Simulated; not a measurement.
# PtCoF6, r2SCAN +U with spin-orbit coupling: a self-consistent calculation at fixed positions

Program: an electronic-structure code (development build), plane waves with its own PAW datasets. The cell matches entry 1536613 of the Crystallography Open Database, at 0.997 times its volume per atom.

## Input

Lengths are in Å, energies in eV and positions fractional. Keys for the starting density, mixing and convergence are left out.

```yaml
crystal:
  lattice:
    - [4.994396, 0.0, 0.0]
    - [-2.497198, 4.325277, 0.0]
    - [0.0, -2.883515, 4.598171]
  atoms:
    - { symbol: Pt, position: [0.0, 0.0, 0.0] }
    - { symbol: Co, position: [0.5, 0.0, 0.5], spin: 3, spin_axis: [0.0, -0.53128, 0.8472] }
    - { symbol: F, position: [0.236, 0.876, 0.751] }
    - { symbol: F, position: [0.875, 0.111, 0.751] }
    - { symbol: F, position: [0.64, 0.515, 0.751] }
    - { symbol: F, position: [0.764, 0.124, 0.249] }
    - { symbol: F, position: [0.125, 0.889, 0.249] }
    - { symbol: F, position: [0.36, 0.485, 0.249] }
kpoints:
  mp_grid: { grid: [4, 5, 4], shift: [0.0, 0.5, 0.5] }
magnetization:
  noncollinear: true
  spin_orbit: true
scf:
  occupations: { method: fermi_dirac }
hamiltonian:
  pseudopotentials: { kind: paw_fr }
  xc: r2scan
  hubbard:
    projectors: all-electron-ortho-atomic
    sites: [{ species: Co, l: d, u_eff: 4.42 }]
basis:
  ecutwfc: 500
```

## Result

- Free energy: -22496.8232 eV per cell, -2812.1029 eV per atom (its zero depends on the PAW datasets)
- Energy extrapolated to zero smearing: -22496.8232 eV per cell
- Valence electrons: 77
- k-points at the start of the run: 40
- Spin: spinor wavefunctions
- Total spin moment of the cell: about (0.0, -1.6, 2.5) μB

Electrons near each atom are the smooth valence density's integral over a sphere (radii in Å: Pt 1.40, Co 1.39, F 0.96). The spheres may overlap, only waves up to 11 Å⁻¹ are summed, and the values aren't ionic charges. The spin moments are the program's own, under a smooth weight round each atom that overlaps its neighbours', so an atom can show some of a neighbour's spin and they needn't add up to the total.

| Atom | Electrons | Spin moment (x, y, z), μB |
|---|---|---|
| Pt 1 | 18.04 | -0.01, -0.02, 0.03 |
| Co 2 | 16.60 | 0.00, -1.43, 2.28 |
| F 3 | 6.81 | 0.00, -0.06, 0.10 |
| F 4 | 6.81 | 0.00, -0.07, 0.10 |
| F 5 | 6.81 | 0.00, -0.07, 0.10 |
| F 6 | 6.81 | 0.00, -0.06, 0.10 |
| F 7 | 6.81 | 0.00, -0.07, 0.10 |
| F 8 | 6.81 | 0.00, -0.07, 0.10 |

Eigenvalues of the Hubbard occupation matrices (spin and orbital together):

- Co 2 3d: 0.03 0.07 0.07 0.99 0.99 0.99 0.99 1.00 1.00 1.00

Long-wave Fourier components of the smooth valence density, as its integral over the cell times exp(-iG·r), in electrons:

| h k l | d, Å | Re | Im |
|---|---|---|---|
| 0 0 1 | 4.598 | -0.30 | 0.00 |
| 0 1 -1 | 4.127 | 1.13 | 0.00 |
| 1 0 0 | 4.127 | 1.13 | 0.00 |
| 1 -1 0 | 4.127 | 1.13 | 0.00 |
| 0 1 0 | 3.664 | 31.3 | 0.00 |
| 1 0 -1 | 3.664 | 31.3 | 0.00 |
| 1 -1 1 | 3.664 | 31.3 | 0.00 |
| 1 0 1 | 2.696 | 16.3 | 0.00 |
| 1 -1 -1 | 2.696 | 16.3 | 0.00 |
| 0 1 -2 | 2.696 | 16.3 | 0.00 |
| 1 1 -1 | 2.497 | 6.63 | 0.00 |
| 1 -2 1 | 2.497 | 6.63 | 0.00 |
| 2 -1 0 | 2.497 | 6.63 | 0.00 |
| 0 1 1 | 2.326 | -4.10 | 0.00 |

This state isn't known to be the ground state.
